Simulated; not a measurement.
# Ba3Zn3O6, a composed functional: a self-consistent calculation at fixed positions

Program: an electronic-structure code (development build), plane waves with its own PAW datasets. The cell is strained, with displaced atoms. It was generated, and needn't be a real material. It carries a charge of -1 e.

## Input

Lengths are in Å, energies in eV and positions fractional. Keys for the starting density, mixing and convergence are left out.

```yaml
crystal:
  lattice:
    - [2.911231, 5.138502, 0.086871]
    - [-3.029995, 5.207071, 0.053266]
    - [0.038028, 0.091556, 6.729172]
  atoms:
    - { symbol: Ba, position: [0.665284, 0.356228, 0.824808] }
    - { symbol: Ba, position: [0.010226, 0.65952, 0.156931] }
    - { symbol: Ba, position: [0.361831, 0.005913, 0.482055] }
    - { symbol: Zn, position: [0.484209, 0.499488, 0.325718] }
    - { symbol: Zn, position: [0.977974, 0.525283, 0.656929] }
    - { symbol: Zn, position: [0.509713, 0.014212, 0.014362] }
    - { symbol: O, position: [0.39591, 0.787816, 0.150502] }
    - { symbol: O, position: [0.797269, 0.406834, 0.482404] }
    - { symbol: O, position: [0.774013, 0.798752, 0.816833] }
    - { symbol: O, position: [0.187685, 0.214519, 0.837417] }
    - { symbol: O, position: [0.182842, 0.613964, 0.511836] }
    - { symbol: O, position: [0.564497, 0.18764, 0.194086] }
kpoints:
  mp_grid: { grid: [4, 4, 3], shift: [0.0, 0.0, 0.5] }
magnetization:
  spin_polarized: false
scf:
  occupations: { method: fermi_dirac }
  lower_state_search: "off"
hamiltonian:
  pseudopotentials: { kind: paw }
  xc: { exchange: { b88: 0.66, pbe: 0.34 }, correlation: pbe }
total_charge: -1
basis:
  ecutwfc: 420
```

## Result

- Free energy: -31275.4332 eV per cell, -2606.2861 eV per atom (its zero depends on the PAW datasets)
- Energy extrapolated to zero smearing: -31275.3838 eV per cell
- Valence electrons: 103
- k-points at the start of the run: 26
- Spin: not polarised

Electrons near each atom are the smooth valence density's integral over a sphere (radii in Å: Ba 1.40, Zn 1.40, O 0.95). The spheres may overlap, only waves up to 11 Å⁻¹ are summed, and the values aren't ionic charges.

| Atom | Electrons |
|---|---|
| Ba 1 | 7.48 |
| Ba 2 | 7.50 |
| Ba 3 | 7.46 |
| Zn 4 | 12.21 |
| Zn 5 | 12.57 |
| Zn 6 | 12.41 |
| O 7 | 5.67 |
| O 8 | 5.67 |
| O 9 | 5.71 |
| O 10 | 5.62 |
| O 11 | 5.71 |
| O 12 | 5.75 |

Long-wave Fourier components of the smooth valence density, as the integral over the cell of the density times exp(-iG·r), in electrons:

| h k l | d, Å | Re | Im |
|---|---|---|---|
| 0 0 1 | 6.727 | -0.84 | -2.11 |
| 0 1 0 | 5.203 | -13.8 | 1.55 |
| 1 1 0 | 5.170 | -15.5 | 2.50 |
| 1 0 0 | 5.100 | -14.0 | 0.62 |
| 1 1 1 | 4.155 | -4.33 | -12.8 |
| 0 1 1 | 4.122 | 26.9 | -2.42 |
| 1 0 1 | 4.111 | -18.9 | 25.8 |
| 0 1 -1 | 4.109 | 16.8 | 0.87 |
| 1 1 -1 | 4.046 | -15.4 | 23.7 |
| 1 0 -1 | 4.018 | -4.74 | -16.9 |
| 0 0 2 | 3.364 | -1.06 | -1.51 |
| 1 2 0 | 3.012 | -20.0 | -5.56 |
| 1 -1 0 | 2.970 | -18.7 | -10.2 |
| 2 1 0 | 2.952 | -14.6 | 2.25 |

This state isn't known to be the ground state.
